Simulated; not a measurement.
# YbOs2Si2, PBE: a self-consistent calculation at fixed positions

Program: an electronic-structure code (development build), plane waves with its own PAW datasets. The cell is strained, with displaced atoms. It was generated, and needn't be a real material.

## Input

Lengths are in Å, energies in eV and positions fractional. Keys for the starting density, mixing and convergence are left out.

```yaml
crystal:
  lattice:
    - [-0.017947, 4.123808, -0.053233]
    - [4.31107, -0.017947, -0.099048]
    - [2.262283, 2.115125, -5.01847]
  atoms:
    - { symbol: Yb, position: [0.973497, 0.990328, 0.995297] }
    - { symbol: Os, position: [0.731785, 0.202511, 0.505098] }
    - { symbol: Os, position: [0.23236, 0.726508, 0.504623] }
    - { symbol: Si, position: [0.36736, 0.395544, 0.248673] }
    - { symbol: Si, position: [0.623587, 0.576976, 0.775774] }
kpoints:
  mp_grid: { grid: [5, 5, 4], shift: [0.5, 0.5, 0.0] }
magnetization:
  spin_polarized: false
scf:
  occupations: { method: fermi_dirac }
  lower_state_search: "off"
hamiltonian:
  pseudopotentials: { kind: paw }
  xc: pbe
basis:
  ecutwfc: 420
```

## Result

- Free energy: -37838.1148 eV per cell, -7567.6230 eV per atom (its zero depends on the PAW datasets)
- Energy extrapolated to zero smearing: -37838.0119 eV per cell
- Valence electrons: 64
- k-points at the start of the run: 51
- Spin: not polarised

Electrons near each atom are the smooth valence density's integral over a sphere (radii in Å: Yb 1.40, Os 1.40, Si 1.40). The spheres may overlap, only waves up to 11 Å⁻¹ are summed, and the values aren't ionic charges.

| Atom | Electrons |
|---|---|
| Yb 1 | 22.02 |
| Os 2 | 14.92 |
| Os 3 | 14.95 |
| Si 4 | 3.94 |
| Si 5 | 3.88 |

Long-wave Fourier components of the smooth valence density, as its integral over the cell times exp(-iG·r), in electrons:

| h k l | d, Å | Re | Im |
|---|---|---|---|
| 0 0 1 | 4.937 | -4.97 | 1.36 |
| 0 1 1 | 4.017 | 14.8 | 1.36 |
| 0 1 0 | 3.882 | 17.1 | 1.23 |
| 1 0 1 | 3.840 | 15.4 | 3.78 |
| 1 0 0 | 3.770 | 15.7 | 3.00 |
| 1 -1 0 | 2.992 | 0.41 | 3.63 |
| 1 1 1 | 2.965 | 0.78 | -1.22 |
| 0 1 2 | 2.676 | 17.4 | 1.94 |
| 1 0 2 | 2.605 | 15.3 | 3.24 |
| 1 1 2 | 2.600 | 29.1 | 8.42 |
| 1 -1 -1 | 2.575 | 29.7 | -0.07 |
| 0 1 -1 | 2.558 | 14.2 | 0.25 |
| 1 -1 1 | 2.544 | 29.6 | -0.17 |
| 1 0 -1 | 2.541 | 15.3 | 2.08 |

This state isn't known to be the ground state.
